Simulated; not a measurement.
# Eu2Cl4, PBE +U: a self-consistent calculation at fixed positions

Program: an electronic-structure code (development build), plane waves with its own PAW datasets. The cell is a known structure type with other elements put in, at an estimated volume. It was generated, and needn't be a real material.

## Input

Lengths are in Å, energies in eV and positions fractional. Keys for the starting density, mixing and convergence are left out.

```yaml
crystal:
  lattice:
    - [3.40452388, 3.40452388, 0.0]
    - [-3.40452388, 3.40452388, 0.0]
    - [0.0, 0.0, 6.80904775]
  atoms:
    - { symbol: Eu, position: [0.0, 0.0, 0.0], spin: 7.0 }
    - { symbol: Eu, position: [0.5, 0.5, 0.5], spin: 7.0 }
    - { symbol: Cl, position: [0.5, 0.0, 0.25] }
    - { symbol: Cl, position: [0.0, 0.5, 0.75] }
    - { symbol: Cl, position: [0.5, 0.0, 0.75] }
    - { symbol: Cl, position: [0.0, 0.5, 0.25] }
kpoints:
  mp_grid: { grid: [4, 4, 3], shift: [0.0, 0.0, 0.0] }
magnetization:
  spin_polarized: true
scf:
  occupations: { method: gaussian, width: 0.011 }
hamiltonian:
  pseudopotentials: { kind: paw }
  xc: pbe
  hubbard:
    projectors: all-electron-ortho-atomic
    sites: [{ species: Eu, l: f, u_eff: 6.44 }]
basis:
  ecutwfc: 420
```

## Result

- Free energy: -21864.8847 eV per cell, -3644.1475 eV per atom (its zero depends on the PAW datasets)
- Energy extrapolated to zero smearing: -21864.8847 eV per cell
- Valence electrons: 62
- k-points at the start of the run: 12
- Spin: collinear
- Total spin moment of the cell: about 14.0 μB

Electrons near each atom are the smooth valence density's integral over a sphere (radii in Å: Eu 1.40, Cl 1.28). The spheres may overlap, only waves up to 11 Å⁻¹ are summed, and the values aren't ionic charges. The spin moments are the program's own, from other spheres that don't overlap.

| Atom | Electrons | Spin moment, μB |
|---|---|---|
| Eu 1 | 14.83 | 6.89 |
| Eu 2 | 14.83 | 6.89 |
| Cl 3 | 6.29 | -0.01 |
| Cl 4 | 6.29 | -0.01 |
| Cl 5 | 6.29 | -0.01 |
| Cl 6 | 6.29 | -0.01 |

Long-wave Fourier components of the smooth valence density, as the integral over the cell of the density times exp(-iG·r), in electrons:

| h k l | d, Å | Re | Im |
|---|---|---|---|
| 0 1 1 | 3.931 | 23.8 | 0.00 |
| 0 1 -1 | 3.931 | 23.8 | 0.00 |
| 1 0 1 | 3.931 | 23.8 | 0.00 |
| 1 0 -1 | 3.931 | 23.8 | 0.00 |
| 1 1 0 | 3.405 | 4.97 | 0.00 |
| 1 -1 0 | 3.405 | 4.97 | 0.00 |
| 0 0 2 | 3.405 | 4.97 | 0.00 |
| 0 2 0 | 2.407 | 25.3 | 0.00 |
| 2 0 0 | 2.407 | 25.3 | 0.00 |
| 1 1 2 | 2.407 | 25.3 | 0.00 |
| 1 1 -2 | 2.407 | 25.3 | 0.00 |
| 1 -1 2 | 2.407 | 25.3 | 0.00 |
| 1 -1 -2 | 2.407 | 25.3 | 0.00 |
| 1 2 1 | 2.053 | 12.7 | 0.00 |

This state isn't known to be the ground state.
